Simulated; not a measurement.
# Pd4As4S4, a composed functional: a self-consistent calculation at fixed positions

Program: an electronic-structure code (development build), plane waves with its own PAW datasets. The cell is a known structure type with other elements put in, at an estimated volume. It was generated, and needn't be a real material.

## Input

Lengths are in Å, energies in eV and positions fractional. Keys for the starting density, mixing and convergence are left out.

```yaml
crystal:
  lattice:
    - [5.872634, 0.0, 0.0]
    - [0.0, 5.872634, 0.0]
    - [0.0, 0.0, 5.872634]
  atoms:
    - { symbol: Pd, position: [0.9939, 0.9939, 0.9939] }
    - { symbol: Pd, position: [0.5061, 0.0061, 0.4939] }
    - { symbol: Pd, position: [0.4939, 0.5061, 0.0061] }
    - { symbol: Pd, position: [0.0061, 0.4939, 0.5061] }
    - { symbol: As, position: [0.61403, 0.61403, 0.61403] }
    - { symbol: As, position: [0.88597, 0.38597, 0.11403] }
    - { symbol: As, position: [0.11403, 0.88597, 0.38597] }
    - { symbol: As, position: [0.38597, 0.11403, 0.88597] }
    - { symbol: S, position: [0.3838, 0.3838, 0.3838] }
    - { symbol: S, position: [0.1162, 0.6162, 0.8838] }
    - { symbol: S, position: [0.8838, 0.1162, 0.6162] }
    - { symbol: S, position: [0.6162, 0.8838, 0.1162] }
kpoints:
  mp_grid: { grid: [3, 3, 3], shift: [0.5, 0.5, 0.5] }
magnetization:
  spin_polarized: false
scf:
  occupations: { method: fermi_dirac }
  lower_state_search: "off"
hamiltonian:
  pseudopotentials: { kind: paw }
  xc: { exchange: { b88: 0.21, rpbe: 0.79 }, correlation: lda }
basis:
  ecutwfc: 420
```

## Result

- Free energy: -51427.3779 eV per cell, -4285.6148 eV per atom (its zero depends on the PAW datasets)
- Energy extrapolated to zero smearing: -51427.2584 eV per cell
- Valence electrons: 156
- k-points at the start of the run: 4
- Spin: not polarised

Electrons near each atom are the smooth valence density's integral over a sphere (radii in Å: Pd 1.40, As 1.40, S 1.32). The spheres may overlap, only waves up to 11 Å⁻¹ are summed, and the values aren't ionic charges.

| Atom | Electrons |
|---|---|
| Pd 1 | 17.61 |
| Pd 2 | 17.61 |
| Pd 3 | 17.61 |
| Pd 4 | 17.61 |
| As 5 | 14.15 |
| As 6 | 14.15 |
| As 7 | 14.15 |
| As 8 | 14.15 |
| S 9 | 5.53 |
| S 10 | 5.53 |
| S 11 | 5.53 |
| S 12 | 5.53 |

Long-wave Fourier components of the smooth valence density, as its integral over the cell times exp(-iG·r), in electrons:

| h k l | d, Å | Re | Im |
|---|---|---|---|
| 0 1 1 | 4.153 | 0.00 | -13.7 |
| 0 1 -1 | 4.153 | 0.00 | -13.7 |
| 1 0 1 | 4.153 | 0.00 | -13.7 |
| 1 0 -1 | 4.153 | 0.00 | 13.7 |
| 1 1 0 | 4.153 | 0.00 | -13.7 |
| 1 -1 0 | 4.153 | 0.00 | -13.7 |
| 1 1 1 | 3.391 | 27.1 | -8.49 |
| 1 1 -1 | 3.391 | 27.1 | 8.49 |
| 1 -1 1 | 3.391 | 27.1 | 8.49 |
| 1 -1 -1 | 3.391 | 27.1 | -8.49 |
| 0 0 2 | 2.936 | 52.3 | 0.00 |
| 0 2 0 | 2.936 | 52.3 | 0.00 |
| 2 0 0 | 2.936 | 52.3 | 0.00 |
| 0 1 2 | 2.626 | 0.00 | 24.3 |

This state isn't known to be the ground state.
